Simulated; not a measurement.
# NiTmAs, PBE: a self-consistent calculation at fixed positions

Program: an electronic-structure code (development build), plane waves with its own PAW datasets. The cell is a known structure type with other elements put in, then strained and with its atoms displaced. It was generated, and needn't be a real material.

## Input

Lengths are in Å, energies in eV and positions fractional. Keys for the starting density, mixing and convergence are left out.

```yaml
crystal:
  lattice:
    - [0.006278, 2.918258, 2.921832]
    - [2.913927, 0.027421, 2.900689]
    - [2.960571, 2.943758, -0.019222]
  atoms:
    - { symbol: Ni, position: [0.008946, 0.983263, 0.006926] }
    - { symbol: Tm, position: [0.263024, 0.242752, 0.255202] }
    - { symbol: As, position: [0.722849, 0.757884, 0.762012] }
kpoints:
  mp_grid: { grid: [5, 5, 5], shift: [0.5, 0.0, 0.5] }
magnetization:
  spin_polarized: false
scf:
  occupations: { method: fermi_dirac }
  lower_state_search: "off"
hamiltonian:
  pseudopotentials: { kind: paw }
  xc: pbe
basis:
  ecutwfc: 420
```

## Result

- Free energy: -23608.9930 eV per cell, -7869.6643 eV per atom (its zero depends on the PAW datasets)
- Energy extrapolated to zero smearing: -23608.7786 eV per cell
- Valence electrons: 56
- k-points at the start of the run: 63
- Spin: not polarised

Electrons near each atom are the smooth valence density's integral over a sphere (radii in Å: Ni 1.38, Tm 1.40, As 1.40). The spheres may overlap, only waves up to 11 Å⁻¹ are summed, and the values aren't ionic charges.

| Atom | Electrons |
|---|---|
| Ni 1 | 18.17 |
| Tm 2 | 21.29 |
| As 3 | 14.39 |

Long-wave Fourier components of the smooth valence density, as its integral over the cell times exp(-iG·r), in electrons:

| h k l | d, Å | Re | Im |
|---|---|---|---|
| 0 0 1 | 3.411 | 14.7 | -6.66 |
| 1 1 1 | 3.382 | 16.1 | 6.04 |
| 1 0 0 | 3.372 | 11.2 | -6.89 |
| 0 1 0 | 3.340 | 15.6 | -4.44 |
| 0 1 1 | 2.933 | -11.9 | 1.88 |
| 1 1 0 | 2.921 | -11.9 | 0.03 |
| 1 0 1 | 2.917 | -11.8 | -0.52 |
| 1 1 2 | 2.087 | 30.2 | -1.86 |
| 1 0 -1 | 2.084 | 30.0 | 1.08 |
| 2 1 1 | 2.065 | 29.7 | -0.76 |
| 0 1 -1 | 2.063 | 29.8 | 2.72 |
| 1 2 1 | 2.056 | 29.8 | 0.88 |
| 1 -1 0 | 2.050 | 29.4 | -1.63 |
| 0 1 2 | 1.783 | 8.35 | 4.25 |

This state isn't known to be the ground state.
